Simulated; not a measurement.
# Cr2, HSE06: a self-consistent calculation at fixed positions

Program: an electronic-structure code (development build), plane waves with its own PAW datasets. The cell is a known structure type with other elements put in, at an estimated volume. It was generated, and needn't be a real material.

## Input

Lengths are in Å, energies in eV and positions fractional. Keys for the starting density, mixing and convergence are left out.

```yaml
crystal:
  lattice:
    - [2.969343, 0.0, 0.0]
    - [-1.484671, 2.57153, 0.0]
    - [0.0, 0.0, 4.823963]
  atoms:
    - { symbol: Cr, position: [0.33333, 0.66667, 0.25], spin: 3.0 }
    - { symbol: Cr, position: [0.66666, 0.33333, 0.75], spin: 3.0 }
kpoints:
  mp_grid: { grid: [7, 7, 4], shift: [0, 0, 0] }
magnetization:
  spin_polarized: true
scf:
  occupations: { method: fermi_dirac }
hamiltonian:
  pseudopotentials: { kind: paw }
  xc: hse06
basis:
  ecutwfc: 420
```

## Result

- Free energy: -6752.5697 eV per cell, -3376.2849 eV per atom (its zero depends on the PAW datasets)
- Energy extrapolated to zero smearing: -6752.5581 eV per cell
- Valence electrons: 28
- k-points at the start of the run: 24
- Spin: collinear
- Total spin moment of the cell: about 0.0 μB

Electrons near each atom are the smooth valence density's integral over a sphere (radii in Å: Cr 1.40). The spheres may overlap, only waves up to 11 Å⁻¹ are summed, and the values aren't ionic charges. The spin moments are the program's own, from other spheres that don't overlap.

| Atom | Electrons | Spin moment, μB |
|---|---|---|
| Cr 1 | 13.02 | 4.13 |
| Cr 2 | 13.02 | -4.13 |

Long-wave Fourier components of the smooth valence density, as its integral over the cell times exp(-iG·r), in electrons:

| h k l | d, Å | Re | Im |
|---|---|---|---|
| 1 0 0 | 2.571 | -8.44 | 0.00 |
| 1 -1 0 | 2.571 | -8.44 | 0.00 |
| 0 1 0 | 2.571 | -8.44 | 0.00 |
| 0 0 2 | 2.412 | -15.9 | 0.00 |
| 1 0 1 | 2.269 | -13.2 | 0.00 |
| 1 0 -1 | 2.269 | 13.2 | 0.00 |
| 1 -1 1 | 2.269 | 13.2 | 0.00 |
| 1 -1 -1 | 2.269 | -13.2 | 0.00 |
| 0 1 1 | 2.269 | 13.2 | 0.00 |
| 0 1 -1 | 2.269 | -13.2 | 0.00 |
| 1 0 2 | 1.759 | 5.81 | 0.00 |
| 1 0 -2 | 1.759 | 5.81 | 0.00 |
| 1 -1 2 | 1.759 | 5.81 | 0.00 |
| 1 -1 -2 | 1.759 | 5.81 | 0.00 |

This state isn't known to be the ground state.
